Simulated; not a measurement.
# S8Cu4Cd2Ge2, PBE: a self-consistent calculation at fixed positions

Program: an electronic-structure code (development build), plane waves with its own PAW datasets. The cell is strained, with displaced atoms. It was generated, and needn't be a real material.

## Input

Lengths are in Å, energies in eV and positions fractional. Keys for the starting density, mixing and convergence are left out.

```yaml
crystal:
  lattice:
    - [7.462739, -0.003774, -0.019311]
    - [-0.003217, 6.407626, 0.014229]
    - [-0.015814, 0.013673, 6.060749]
  atoms:
    - { symbol: S, position: [0.246748, 0.341403, 0.359246] }
    - { symbol: S, position: [0.264672, 0.659971, 0.823922] }
    - { symbol: S, position: [0.756773, 0.353174, 0.368946] }
    - { symbol: S, position: [0.739877, 0.642961, 0.87199] }
    - { symbol: S, position: [0.002033, 0.213127, 0.823055] }
    - { symbol: S, position: [0.497347, 0.817729, 0.350066] }
    - { symbol: Cu, position: [0.258261, 0.323641, 0.013324] }
    - { symbol: Cu, position: [0.246194, 0.668562, 0.495997] }
    - { symbol: Cu, position: [0.741013, 0.312296, 0.005905] }
    - { symbol: Cu, position: [0.736237, 0.679859, 0.490196] }
    - { symbol: S, position: [0.01123, 0.877507, 0.393776] }
    - { symbol: S, position: [0.500926, 0.143054, 0.904397] }
    - { symbol: Cd, position: [0.008065, 0.863189, 0.986244] }
    - { symbol: Cd, position: [0.50328, 0.163519, 0.483396] }
    - { symbol: Ge, position: [0.989682, 0.180229, 0.50822] }
    - { symbol: Ge, position: [0.491835, 0.822099, 0.993322] }
kpoints:
  mp_grid: { grid: [3, 3, 3], shift: [0.0, 0.5, 0.5] }
magnetization:
  spin_polarized: false
scf:
  occupations: { method: fermi_dirac }
  lower_state_search: "off"
hamiltonian:
  pseudopotentials: { kind: paw }
  xc: pbe
basis:
  ecutwfc: 420
```

## Result

- Free energy: -58819.4991 eV per cell, -3676.2187 eV per atom (its zero depends on the PAW datasets)
- Energy extrapolated to zero smearing: -58819.4990 eV per cell
- Valence electrons: 192
- k-points at the start of the run: 14
- Spin: not polarised

Electrons near each atom are the smooth valence density's integral over a sphere (radii in Å: S 1.32, Cu 1.40, Cd 1.40, Ge 1.40). The spheres may overlap, only waves up to 11 Å⁻¹ are summed, and the values aren't ionic charges.

| Atom | Electrons |
|---|---|
| S 1 | 5.66 |
| S 2 | 5.72 |
| S 3 | 5.64 |
| S 4 | 5.46 |
| S 5 | 5.84 |
| S 6 | 5.71 |
| Cu 7 | 18.94 |
| Cu 8 | 19.24 |
| Cu 9 | 18.99 |
| Cu 10 | 18.88 |
| S 11 | 5.64 |
| S 12 | 5.66 |
| Cd 13 | 18.85 |
| Cd 14 | 19.08 |
| Ge 15 | 13.96 |
| Ge 16 | 13.55 |

Long-wave Fourier components of the smooth valence density, as the integral over the cell of the density times exp(-iG·r), in electrons:

| h k l | d, Å | Re | Im |
|---|---|---|---|
| 1 0 0 | 7.463 | -3.63 | -0.93 |
| 0 1 0 | 6.408 | -0.69 | -3.41 |
| 0 0 1 | 6.061 | -1.38 | -2.12 |
| 1 -1 0 | 4.864 | 0.68 | -3.15 |
| 1 1 0 | 4.859 | 5.58 | 5.09 |
| 1 0 -1 | 4.717 | 5.88 | -6.20 |
| 1 0 1 | 4.693 | 6.41 | 3.70 |
| 0 1 1 | 4.413 | 0.15 | -12.8 |
| 0 1 -1 | 4.393 | 6.62 | -14.4 |
| 1 -1 -1 | 3.806 | 8.25 | -2.29 |
| 1 1 1 | 3.791 | 8.72 | 3.33 |
| 1 1 -1 | 3.791 | 4.94 | -2.97 |
| 1 -1 1 | 3.781 | 4.07 | -4.06 |
| 2 0 0 | 3.731 | -11.5 | -3.48 |

This state isn't known to be the ground state.
